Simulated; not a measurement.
# LuIn2O4Br, a composed functional: a self-consistent calculation at fixed positions

Program: an electronic-structure code (development build), plane waves with its own PAW datasets. The cell is a known structure type with other elements put in, then strained and with its atoms displaced. It was generated, and needn't be a real material.

## Input

Lengths are in Å, energies in eV and positions fractional. Keys for the starting density, mixing and convergence are left out.

```yaml
crystal:
  lattice:
    - [3.682348, -0.050879, 0.043658]
    - [-0.050879, 3.827776, 0.135931]
    - [0.103667, 0.322768, 8.624935]
  atoms:
    - { symbol: Lu, position: [0.981406, 0.000363, 0.989344] }
    - { symbol: In, position: [0.535945, 0.478947, 0.723016] }
    - { symbol: In, position: [0.548468, 0.483879, 0.239204] }
    - { symbol: O, position: [0.493327, 0.906259, 0.864992] }
    - { symbol: O, position: [0.974844, 0.499407, 0.844242] }
    - { symbol: O, position: [0.515034, 0.972891, 0.127518] }
    - { symbol: O, position: [0.077116, 0.493955, 0.133707] }
    - { symbol: Br, position: [0.012507, 0.99325, 0.497398] }
kpoints:
  mp_grid: { grid: [5, 5, 2], shift: [0.0, 0.5, 0.0] }
magnetization:
  spin_polarized: false
scf:
  occupations: { method: fermi_dirac }
  lower_state_search: "off"
hamiltonian:
  pseudopotentials: { kind: paw }
  xc: { exchange: b88, correlation: lyp }
basis:
  ecutwfc: 420
```

## Result

- Free energy: -31057.8489 eV per cell, -3882.2311 eV per atom (its zero depends on the PAW datasets)
- Energy extrapolated to zero smearing: -31057.8198 eV per cell
- Valence electrons: 82
- k-points at the start of the run: 26
- Spin: not polarised

Electrons near each atom are the smooth valence density's integral over a sphere (radii in Å: Lu 1.40, In 1.40, O 0.95, Br 1.40). The spheres may overlap, only waves up to 11 Å⁻¹ are summed, and the values aren't ionic charges.

| Atom | Electrons |
|---|---|
| Lu 1 | 23.35 |
| In 2 | 11.57 |
| In 3 | 11.70 |
| O 4 | 5.74 |
| O 5 | 5.76 |
| O 6 | 5.79 |
| O 7 | 5.78 |
| Br 8 | 6.04 |

Long-wave Fourier components of the smooth valence density, as its integral over the cell times exp(-iG·r), in electrons:

| h k l | d, Å | Re | Im |
|---|---|---|---|
| 0 0 1 | 8.606 | 31.2 | 2.03 |
| 0 0 2 | 4.303 | 2.70 | -2.02 |
| 0 1 0 | 3.819 | 4.98 | 1.55 |
| 1 0 0 | 3.680 | 5.52 | 5.18 |
| 0 1 1 | 3.590 | 14.6 | 2.70 |
| 1 0 1 | 3.415 | 13.2 | 3.05 |
| 0 1 -1 | 3.399 | 17.1 | 1.71 |
| 1 0 -1 | 3.353 | 15.8 | -0.33 |
| 0 1 2 | 2.966 | 33.4 | 6.88 |
| 0 0 3 | 2.869 | 0.95 | 1.86 |
| 1 0 2 | 2.833 | 29.5 | 3.76 |
| 1 0 -2 | 2.763 | 31.8 | -7.46 |
| 0 1 -2 | 2.758 | 35.8 | -3.78 |
| 1 -1 0 | 2.688 | 15.3 | 1.34 |

This state isn't known to be the ground state.
